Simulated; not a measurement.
# Cd3Nb, a composed functional: a self-consistent calculation at fixed positions

Program: an electronic-structure code (development build), plane waves with its own PAW datasets. The cell is strained, with displaced atoms. It was generated, and needn't be a real material.

## Input

Lengths are in Å, energies in eV and positions fractional. Keys for the starting density, mixing and convergence are left out.

```yaml
crystal:
  lattice:
    - [4.290118, 0.00911, -0.023149]
    - [0.00911, 4.275045, -0.019559]
    - [-0.023149, -0.019559, 4.299982]
  atoms:
    - { symbol: Cd, position: [0.045389, 0.462447, 0.474894] }
    - { symbol: Cd, position: [0.386826, 0.031957, 0.461556] }
    - { symbol: Cd, position: [0.562495, 0.486831, 0.974813] }
    - { symbol: Nb, position: [0.99592, 0.030327, 0.986325] }
kpoints:
  mp_grid: { grid: [4, 4, 4], shift: [0.5, 0.0, 0.0] }
magnetization:
  spin_polarized: false
scf:
  occupations: { method: fermi_dirac }
  lower_state_search: "off"
hamiltonian:
  pseudopotentials: { kind: paw }
  xc: { exchange: r2scan, correlation: pbesol }
basis:
  ecutwfc: 500
```

## Result

- Free energy: -29399.3509 eV per cell, -7349.8377 eV per atom (its zero depends on the PAW datasets)
- Energy extrapolated to zero smearing: -29399.3211 eV per cell
- Valence electrons: 73
- k-points at the start of the run: 32
- Spin: not polarised

Electrons near each atom are the smooth valence density's integral over a sphere (radii in Å: Cd 1.40, Nb 1.40). The spheres may overlap, only waves up to 11 Å⁻¹ are summed, and the values aren't ionic charges.

| Atom | Electrons |
|---|---|
| Cd 1 | 19.08 |
| Cd 2 | 19.12 |
| Cd 3 | 18.92 |
| Nb 4 | 11.24 |

Long-wave Fourier components of the smooth valence density, as its integral over the cell times exp(-iG·r), in electrons:

| h k l | d, Å | Re | Im |
|---|---|---|---|
| 0 0 1 | 4.300 | -6.51 | -3.08 |
| 1 0 0 | 4.290 | -2.46 | -8.71 |
| 0 1 0 | 4.275 | -6.97 | -10.1 |
| 1 0 -1 | 3.053 | -4.96 | 18.8 |
| 0 1 -1 | 3.045 | -5.76 | 6.05 |
| 1 1 0 | 3.034 | -5.80 | -11.3 |
| 1 -1 0 | 3.022 | -1.40 | -8.71 |
| 1 0 1 | 3.021 | -12.1 | 16.6 |
| 0 1 1 | 3.018 | -7.47 | 0.68 |
| 1 1 -1 | 2.496 | 38.2 | -5.90 |
| 1 -1 -1 | 2.474 | 32.5 | -6.25 |
| 1 -1 1 | 2.471 | 31.4 | 4.37 |
| 1 1 1 | 2.463 | 36.4 | 6.94 |
| 0 0 2 | 2.150 | 32.1 | 11.6 |

This state isn't known to be the ground state.
